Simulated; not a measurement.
# ScNi, PBE: a self-consistent calculation at fixed positions

Program: an electronic-structure code (development build), plane waves with its own PAW datasets. The cell is a known structure type with other elements put in, at an estimated volume. It was generated, and needn't be a real material.

## Input

Lengths are in Å, energies in eV and positions fractional. Keys for the starting density, mixing and convergence are left out.

```yaml
crystal:
  lattice:
    - [3.115932, 0.0, 0.0]
    - [0.0, 3.115932, 0.0]
    - [0.0, 0.0, 3.115932]
  atoms:
    - { symbol: Sc, position: [0.5, 0.5, 0.5] }
    - { symbol: Ni, position: [0.0, 0.0, 0.0] }
kpoints:
  mp_grid: { grid: [6, 6, 6], shift: [0.5, 0.5, 0.5] }
magnetization:
  spin_polarized: false
scf:
  occupations: { method: gaussian, width: 0.096 }
  lower_state_search: "off"
hamiltonian:
  pseudopotentials: { kind: paw }
  xc: pbe
basis:
  ecutwfc: 420
```

## Result

- Free energy: -7976.4505 eV per cell, -3988.2253 eV per atom (its zero depends on the PAW datasets)
- Energy extrapolated to zero smearing: -7976.4387 eV per cell
- Valence electrons: 29
- k-points at the start of the run: 10
- Spin: not polarised

Electrons near each atom are the smooth valence density's integral over a sphere (radii in Å: Sc 1.40, Ni 1.38). The spheres may overlap, only waves up to 11 Å⁻¹ are summed, and the values aren't ionic charges.

| Atom | Electrons |
|---|---|
| Sc 1 | 9.68 |
| Ni 2 | 17.74 |

Long-wave Fourier components of the smooth valence density, as its integral over the cell times exp(-iG·r), in electrons:

| h k l | d, Å | Re | Im |
|---|---|---|---|
| 0 0 1 | 3.116 | 7.36 | 0.00 |
| 0 1 0 | 3.116 | 7.36 | 0.00 |
| 1 0 0 | 3.116 | 7.36 | 0.00 |
| 0 1 1 | 2.203 | 15.9 | 0.00 |
| 0 1 -1 | 2.203 | 15.9 | 0.00 |
| 1 0 1 | 2.203 | 15.9 | 0.00 |
| 1 0 -1 | 2.203 | 15.9 | 0.00 |
| 1 1 0 | 2.203 | 15.9 | 0.00 |
| 1 -1 0 | 2.203 | 15.9 | 0.00 |
| 1 1 1 | 1.799 | 5.96 | 0.00 |
| 1 1 -1 | 1.799 | 5.96 | 0.00 |
| 1 -1 1 | 1.799 | 5.96 | 0.00 |
| 1 -1 -1 | 1.799 | 5.96 | 0.00 |
| 0 0 2 | 1.558 | 10.8 | 0.00 |

This state isn't known to be the ground state.
